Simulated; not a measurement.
# YPd3, a composed functional: a self-consistent calculation at fixed positions

Program: an electronic-structure code (development build), plane waves with its own PAW datasets. The cell is a known structure type with other elements put in, at an estimated volume. It was generated, and needn't be a real material.

## Input

Lengths are in Å, energies in eV and positions fractional. Keys for the starting density, mixing and convergence are left out.

```yaml
crystal:
  lattice:
    - [4.06396568, 0.0, 0.0]
    - [0.0, 4.06396568, 0.0]
    - [0.0, 0.0, 4.06396568]
  atoms:
    - { symbol: "Y", position: [0.0, 0.0, 0.0] }
    - { symbol: Pd, position: [0.0, 0.5, 0.5] }
    - { symbol: Pd, position: [0.5, 0.0, 0.5] }
    - { symbol: Pd, position: [0.5, 0.5, 0.0] }
kpoints:
  mp_grid: { grid: [5, 5, 5], shift: [0.5, 0.5, 0.5] }
magnetization:
  spin_polarized: false
scf:
  occupations: { method: gaussian, width: 0.0483 }
  lower_state_search: "off"
hamiltonian:
  pseudopotentials: { kind: paw }
  xc:
    exchange: { pbe: { weight: 1.0, kappa: 0.665, mu: 0.1439 } }
    correlation: lda
basis:
  ecutwfc: 420
```

## Result

- Free energy: -24740.9037 eV per cell, -6185.2259 eV per atom (its zero depends on the PAW datasets)
- Energy extrapolated to zero smearing: -24740.9003 eV per cell
- Valence electrons: 65
- k-points at the start of the run: 10
- Spin: not polarised

Electrons near each atom are the smooth valence density's integral over a sphere (radii in Å: Y 1.40, Pd 1.40). The spheres may overlap, only waves up to 11 Å⁻¹ are summed, and the values aren't ionic charges.

| Atom | Electrons |
|---|---|
| Y 1 | 9.12 |
| Pd 2 | 17.43 |
| Pd 3 | 17.43 |
| Pd 4 | 17.43 |

Long-wave Fourier components of the smooth valence density, as its integral over the cell times exp(-iG·r), in electrons:

| h k l | d, Å | Re | Im |
|---|---|---|---|
| 0 0 1 | 4.064 | -7.08 | 0.00 |
| 0 1 0 | 4.064 | -7.08 | 0.00 |
| 1 0 0 | 4.064 | -7.08 | 0.00 |
| 0 1 1 | 2.874 | -6.28 | 0.00 |
| 0 1 -1 | 2.874 | -6.28 | 0.00 |
| 1 0 1 | 2.874 | -6.28 | 0.00 |
| 1 0 -1 | 2.874 | -6.28 | 0.00 |
| 1 1 0 | 2.874 | -6.28 | 0.00 |
| 1 -1 0 | 2.874 | -6.28 | 0.00 |
| 1 1 1 | 2.346 | 31.3 | 0.00 |
| 1 1 -1 | 2.346 | 31.3 | 0.00 |
| 1 -1 1 | 2.346 | 31.3 | 0.00 |
| 1 -1 -1 | 2.346 | 31.3 | 0.00 |
| 0 0 2 | 2.032 | 25.7 | 0.00 |

This state isn't known to be the ground state.
